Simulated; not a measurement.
# Na2Se, HSE06 with spin-orbit coupling: a self-consistent calculation at fixed positions

Program: an electronic-structure code (development build), plane waves with its own PAW datasets. The cell is strained, with displaced atoms. It was generated, and needn't be a real material.

## Input

Lengths are in Å, energies in eV and positions fractional. Keys for the starting density, mixing and convergence are left out.

```yaml
crystal:
  lattice:
    - [-0.000349, 3.326737, 3.324697]
    - [3.325889, -7.4e-05, 3.324422]
    - [3.325998, 3.32657, -0.000182]
  atoms:
    - { symbol: Na, position: [0.235833, 0.232696, 0.259934] }
    - { symbol: Na, position: [0.7495, 0.756205, 0.723702] }
    - { symbol: Se, position: [0.008969, 0.991107, 0.003712] }
kpoints:
  mp_grid: { grid: [3, 3, 3], shift: [0, 0, 0] }
magnetization:
  noncollinear: true
  spin_orbit: true
scf:
  occupations: { method: cold, width: 0.1337 }
hamiltonian:
  pseudopotentials: { kind: paw_fr }
  xc: hse06
basis:
  ecutwfc: 420
```

## Result

The hybrid ran on the mesh above. Its free energy and density were then corrected to a 5×5×5 mesh, by adding the change that a PBE run showed between the two meshes.

- Free energy: -8446.2831 eV per cell, -2815.4277 eV per atom (its zero depends on the PAW datasets)
- Valence electrons: 34
- k-points at the start of the run: 14
- Spin: spinor wavefunctions, with every site's spin moment under 0.01 μB

Electrons near each atom are the smooth valence density's integral over a sphere (radii in Å: Na 1.40, Se 1.40). The spheres may overlap, only waves up to 11 Å⁻¹ are summed, and the values aren't ionic charges.

| Atom | Electrons |
|---|---|
| Na 1 | 8.31 |
| Na 2 | 8.32 |
| Se 3 | 15.10 |

Long-wave Fourier components of the smooth valence density, as its integral over the cell times exp(-iG·r), in electrons:

| h k l | d, Å | Re | Im |
|---|---|---|---|
| 1 0 0 | 3.841 | 13.3 | -0.69 |
| 0 0 1 | 3.840 | 11.0 | -0.39 |
| 0 1 0 | 3.840 | 13.7 | 0.75 |
| 1 1 1 | 3.840 | 12.6 | -0.32 |
| 1 0 1 | 3.327 | -2.10 | -2.28 |
| 0 1 1 | 3.326 | -2.11 | -0.81 |
| 1 1 0 | 3.325 | -2.03 | -1.12 |
| 1 -1 0 | 2.352 | 20.8 | -0.87 |
| 1 1 2 | 2.352 | 20.6 | 1.73 |
| 2 1 1 | 2.352 | 20.6 | 1.39 |
| 0 1 -1 | 2.352 | 20.6 | 0.52 |
| 1 0 -1 | 2.352 | 20.7 | -0.36 |
| 1 2 1 | 2.351 | 20.6 | 2.26 |
| 2 0 1 | 2.006 | 7.92 | -1.01 |

This state isn't known to be the ground state.
